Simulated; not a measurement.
# Pd3Tl2Y3, r2SCAN: a self-consistent calculation at fixed positions

Program: an electronic-structure code (development build), plane waves with its own PAW datasets. The cell is a crystal's, with a point defect. It was generated, and needn't be a real material.

## Input

Lengths are in Å, energies in eV and positions fractional. Keys for the starting density, mixing and convergence are left out.

```yaml
crystal:
  lattice:
    - [3.856355, 6.896345, 0.039069]
    - [-3.944631, 6.947312, 0.128078]
    - [-0.043091, 0.046719, 3.770422]
  atoms:
    - { symbol: Pd, position: [0.00385, 0.001342, 0.491779] }
    - { symbol: Tl, position: [0.24392, 0.754176, 0.99628] }
    - { symbol: Tl, position: [0.004004, 0.24078, 0.001507] }
    - { symbol: Pd, position: [0.330185, 0.337405, 0.999091] }
    - { symbol: Pd, position: [0.667422, 0.669126, 0.002444] }
    - { symbol: "Y", position: [0.582263, 0.409568, 0.510134] }
    - { symbol: "Y", position: [0.410692, 0.006672, 0.49457] }
    - { symbol: "Y", position: [0.000459, 0.582478, 0.50051] }
kpoints:
  mp_grid: { grid: [3, 3, 5], shift: [0.5, 0.0, 0.0] }
magnetization:
  spin_polarized: false
scf:
  occupations: { method: methfessel_paxton, width: 0.0537 }
  lower_state_search: "off"
hamiltonian:
  pseudopotentials: { kind: paw }
  xc: r2scan
basis:
  ecutwfc: 500
```

## Result

- Free energy: -55458.0201 eV per cell, -6932.2525 eV per atom (its zero depends on the PAW datasets)
- Energy extrapolated to zero smearing: -55458.0202 eV per cell
- Valence electrons: 113
- k-points at the start of the run: 23
- Spin: not polarised

Electrons near each atom are the smooth valence density's integral over a sphere (radii in Å: Pd 1.40, Tl 1.40, Y 1.40). The spheres may overlap, only waves up to 11 Å⁻¹ are summed, and the values aren't ionic charges.

| Atom | Electrons |
|---|---|
| Pd 1 | 17.37 |
| Tl 2 | 11.46 |
| Tl 3 | 11.47 |
| Pd 4 | 17.33 |
| Pd 5 | 17.28 |
| Y 6 | 8.73 |
| Y 7 | 8.73 |
| Y 8 | 8.75 |

Long-wave Fourier components of the smooth valence density, as its integral over the cell times exp(-iG·r), in electrons:

| h k l | d, Å | Re | Im |
|---|---|---|---|
| 1 1 0 | 6.920 | 4.72 | -11.1 |
| 0 1 0 | 6.831 | -5.73 | -0.56 |
| 1 0 0 | 6.758 | 5.52 | -12.5 |
| 1 2 0 | 3.993 | 25.1 | -6.32 |
| 2 1 0 | 3.949 | 33.6 | -6.29 |
| 1 -1 0 | 3.900 | 25.3 | -4.20 |
| 0 0 1 | 3.769 | 11.5 | -0.50 |
| 2 2 0 | 3.460 | 12.3 | -0.22 |
| 0 2 0 | 3.416 | -3.99 | -0.41 |
| 2 0 0 | 3.379 | 10.8 | -1.54 |
| 0 1 1 | 3.345 | -20.4 | -0.25 |
| 1 1 1 | 3.344 | -13.7 | -7.14 |
| 1 0 -1 | 3.303 | -12.9 | -6.42 |
| 1 0 1 | 3.281 | -12.7 | -7.93 |

This state isn't known to be the ground state.
